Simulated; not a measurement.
# Fe2C2O6, r2SCAN: a self-consistent calculation at fixed positions

Program: an electronic-structure code (development build), plane waves with its own PAW datasets. The cell matches entry 9015534 of the Crystallography Open Database, at 1.005 times its volume per atom.

## Input

Lengths are in Å, energies in eV and positions fractional. Keys for the starting density, mixing and convergence are left out.

```yaml
crystal:
  lattice:
    - [2.35102861, 1.35736591, 5.15215848]
    - [-2.35102861, 1.35736591, 5.15215848]
    - [0.0, -2.71473183, 5.15215848]
  atoms:
    - { symbol: Fe, position: [0.0, 0.0, 0.0] }
    - { symbol: Fe, position: [0.5, 0.5, 0.5] }
    - { symbol: C, position: [0.25, 0.25, 0.25] }
    - { symbol: C, position: [0.75, 0.75, 0.75] }
    - { symbol: O, position: [0.5245, 0.9755, 0.25] }
    - { symbol: O, position: [0.25, 0.5245, 0.9755] }
    - { symbol: O, position: [0.9755, 0.25, 0.5245] }
    - { symbol: O, position: [0.4755, 0.0245, 0.75] }
    - { symbol: O, position: [0.75, 0.4755, 0.0245] }
    - { symbol: O, position: [0.0245, 0.75, 0.4755] }
kpoints:
  mp_grid: { grid: [5, 5, 5], shift: [0.0, 0.0, 0.0] }
magnetization:
  spin_polarized: false
scf:
  occupations: { method: fermi_dirac }
  lower_state_search: "off"
hamiltonian:
  pseudopotentials: { kind: paw }
  xc: r2scan
basis:
  ecutwfc: 500
```

## Result

- Free energy: -12882.0662 eV per cell, -1288.2066 eV per atom (its zero depends on the PAW datasets)
- Energy extrapolated to zero smearing: -12882.0658 eV per cell
- Valence electrons: 76
- k-points at the start of the run: 19
- Spin: not polarised

Electrons near each atom are the smooth valence density's integral over a sphere (radii in Å: Fe 1.40, C 1.06, O 0.95). The spheres may overlap, only waves up to 11 Å⁻¹ are summed, and the values aren't ionic charges.

| Atom | Electrons |
|---|---|
| Fe 1 | 15.36 |
| Fe 2 | 15.36 |
| C 3 | 5.88 |
| C 4 | 5.88 |
| O 5 | 5.96 |
| O 6 | 5.96 |
| O 7 | 5.96 |
| O 8 | 5.96 |
| O 9 | 5.96 |
| O 10 | 5.96 |

Long-wave Fourier components of the smooth valence density, as its integral over the cell times exp(-iG·r), in electrons:

| h k l | d, Å | Re | Im |
|---|---|---|---|
| 1 1 0 | 3.603 | 13.3 | 0.00 |
| 0 1 1 | 3.603 | 13.3 | 0.00 |
| 1 0 1 | 3.603 | 13.3 | 0.00 |
| 1 2 1 | 2.803 | 31.3 | 0.00 |
| 2 1 1 | 2.803 | 31.3 | 0.00 |
| 1 1 2 | 2.803 | 31.3 | 0.00 |
| 2 2 2 | 2.576 | -6.48 | 0.00 |
| 0 1 -1 | 2.351 | 13.0 | 0.00 |
| 1 0 -1 | 2.351 | 13.0 | 0.00 |
| 1 -1 0 | 2.351 | 13.0 | 0.00 |
| 0 2 1 | 2.139 | 15.0 | 0.00 |
| 1 2 0 | 2.139 | -15.0 | 0.00 |
| 0 1 2 | 2.139 | -15.0 | 0.00 |
| 2 1 0 | 2.139 | 15.0 | 0.00 |

This state isn't known to be the ground state.
